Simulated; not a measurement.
# LiCaLu, a composed functional: a self-consistent calculation at fixed positions

Program: an electronic-structure code (development build), plane waves with its own PAW datasets. The cell is a known structure type with other elements put in, at an estimated volume. It was generated, and needn't be a real material.

## Input

Lengths are in Å, energies in eV and positions fractional. Keys for the starting density, mixing and convergence are left out.

```yaml
crystal:
  lattice:
    - [0.0, 5.285358, 0.0]
    - [5.285358, 0.0, 0.0]
    - [2.642679, 2.642679, -5.56319]
  atoms:
    - { symbol: Li, position: [0.0, 0.0, 0.0] }
    - { symbol: Ca, position: [0.25, 0.75, 0.5] }
    - { symbol: Lu, position: [0.5, 0.5, 0.0] }
kpoints:
  mp_grid: { grid: [4, 4, 3], shift: [0.0, 0.0, 0.5] }
magnetization:
  spin_polarized: false
scf:
  occupations: { method: fermi_dirac, width: 0.0375 }
  lower_state_search: "off"
hamiltonian:
  pseudopotentials: { kind: paw }
  xc: { exchange: slater, correlation: pbe }
basis:
  ecutwfc: 420
```

## Result

- Free energy: -16356.9925 eV per cell, -5452.3308 eV per atom (its zero depends on the PAW datasets)
- Energy extrapolated to zero smearing: -16356.9847 eV per cell
- Valence electrons: 38
- k-points at the start of the run: 17
- Spin: not polarised

Electrons near each atom are the smooth valence density's integral over a sphere (radii in Å: Li 1.40, Ca 1.40, Lu 1.40). The spheres may overlap, only waves up to 11 Å⁻¹ are summed, and the values aren't ionic charges.

| Atom | Electrons |
|---|---|
| Li 1 | 2.34 |
| Ca 2 | 8.26 |
| Lu 3 | 22.55 |

Long-wave Fourier components of the smooth valence density, as its integral over the cell times exp(-iG·r), in electrons:

| h k l | d, Å | Re | Im |
|---|---|---|---|
| 0 0 1 | 5.563 | 16.2 | 0.00 |
| 0 1 0 | 4.774 | -18.5 | 7.32 |
| 0 1 1 | 4.774 | -18.5 | -7.32 |
| 1 0 0 | 4.774 | -18.5 | -7.32 |
| 1 0 1 | 4.774 | -18.5 | 7.32 |
| 1 1 1 | 3.737 | 14.4 | 0.00 |
| 1 -1 0 | 3.737 | 14.4 | -0.01 |
| 1 1 0 | 3.102 | 24.8 | 0.00 |
| 1 1 2 | 3.102 | 24.8 | 0.00 |
| 1 -1 1 | 3.102 | 24.8 | 0.00 |
| 1 -1 -1 | 3.102 | 24.8 | 0.00 |
| 0 1 2 | 3.036 | -15.4 | 5.45 |
| 0 1 -1 | 3.036 | -15.4 | -5.45 |
| 1 0 2 | 3.036 | -15.4 | -5.45 |

This state isn't known to be the ground state.
